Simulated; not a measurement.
# Fe2O8BaCo2, PBE +U: a self-consistent calculation at fixed positions

Program: an electronic-structure code (development build), plane waves with its own PAW datasets. The cell is a known structure type with other elements put in, at an estimated volume. It was generated, and needn't be a real material.

## Input

Lengths are in Å, energies in eV and positions fractional. Keys for the starting density, mixing and convergence are left out.

```yaml
crystal:
  lattice:
    - [2.4785761, 4.29300755, 0.0]
    - [-2.4785761, 4.29300755, 0.0]
    - [0.0, -2.86200802, 7.34191728]
  atoms:
    - { symbol: Fe, position: [0.42458, 0.42458, 0.27374], spin: 4.0 }
    - { symbol: Fe, position: [0.57542, 0.57542, 0.72626], spin: 4.0 }
    - { symbol: O, position: [0.34994, 0.34994, 0.04982] }
    - { symbol: O, position: [0.65006, 0.65006, 0.95018] }
    - { symbol: Ba, position: [0.0, 0.0, 0.0] }
    - { symbol: O, position: [0.87865, 0.56535, 0.65895] }
    - { symbol: O, position: [0.21495, 0.87865, 0.65895] }
    - { symbol: O, position: [0.56535, 0.21495, 0.65895] }
    - { symbol: O, position: [0.12135, 0.43465, 0.34105] }
    - { symbol: O, position: [0.78505, 0.12135, 0.34105] }
    - { symbol: O, position: [0.43465, 0.78505, 0.34105] }
    - { symbol: Co, position: [0.16957, 0.16957, 0.50871], spin: 3.0 }
    - { symbol: Co, position: [0.83043, 0.83043, 0.49129], spin: 3.0 }
kpoints:
  mp_grid: { grid: [4, 4, 3], shift: [0.5, 0.5, 0.0] }
magnetization:
  spin_polarized: true
scf:
  occupations: { method: fermi_dirac, width: 0.0794 }
hamiltonian:
  pseudopotentials: { kind: paw }
  xc: pbe
  hubbard:
    projectors: all-electron-ortho-atomic
    sites:
      - { species: Co, l: d, u_eff: 1.32 }
      - { species: Fe, l: d, u_eff: 2.82 }
basis:
  ecutwfc: 420
```

## Result

- Free energy: -29693.3429 eV per cell, -2284.1033 eV per atom (its zero depends on the PAW datasets)
- Energy extrapolated to zero smearing: -29693.2695 eV per cell
- Valence electrons: 124
- k-points at the start of the run: 24
- Spin: collinear
- Total spin moment of the cell: about 0.0 μB

Electrons near each atom are the smooth valence density's integral over a sphere (radii in Å: Fe 1.40, O 0.95, Ba 1.40, Co 1.39). The spheres may overlap, only waves up to 11 Å⁻¹ are summed, and the values aren't ionic charges. The spin moments are the program's own, from other spheres that don't overlap.

| Atom | Electrons | Spin moment, μB |
|---|---|---|
| Fe 1 | 18.22 | 2.28 |
| Fe 2 | 18.22 | 2.28 |
| O 3 | 5.67 | 0.09 |
| O 4 | 5.67 | 0.09 |
| Ba 5 | 7.33 | 0.01 |
| O 6 | 5.73 | -0.06 |
| O 7 | 5.73 | -0.06 |
| O 8 | 5.73 | -0.06 |
| O 9 | 5.73 | -0.06 |
| O 10 | 5.73 | -0.06 |
| O 11 | 5.73 | -0.06 |
| Co 12 | 16.81 | -2.53 |
| Co 13 | 16.81 | -2.53 |

Long-wave Fourier components of the smooth valence density, as its integral over the cell times exp(-iG·r), in electrons:

| h k l | d, Å | Re | Im |
|---|---|---|---|
| 0 0 1 | 7.342 | -35.8 | 0.00 |
| 0 1 0 | 4.214 | -9.80 | 0.00 |
| 1 0 0 | 4.214 | -9.80 | 0.00 |
| 1 1 -1 | 4.214 | -9.79 | 0.00 |
| 1 1 0 | 4.000 | 2.92 | 0.00 |
| 0 1 -1 | 4.000 | 2.92 | 0.00 |
| 1 0 -1 | 4.000 | 2.92 | 0.00 |
| 0 0 2 | 3.671 | 3.73 | 0.00 |
| 0 1 1 | 3.386 | -23.6 | 0.00 |
| 1 0 1 | 3.386 | -23.6 | 0.00 |
| 1 1 -2 | 3.386 | -23.6 | 0.00 |
| 0 1 -2 | 3.075 | 33.3 | 0.00 |
| 1 0 -2 | 3.075 | 33.3 | 0.00 |
| 1 1 1 | 3.075 | 33.3 | 0.00 |

This state isn't known to be the ground state.
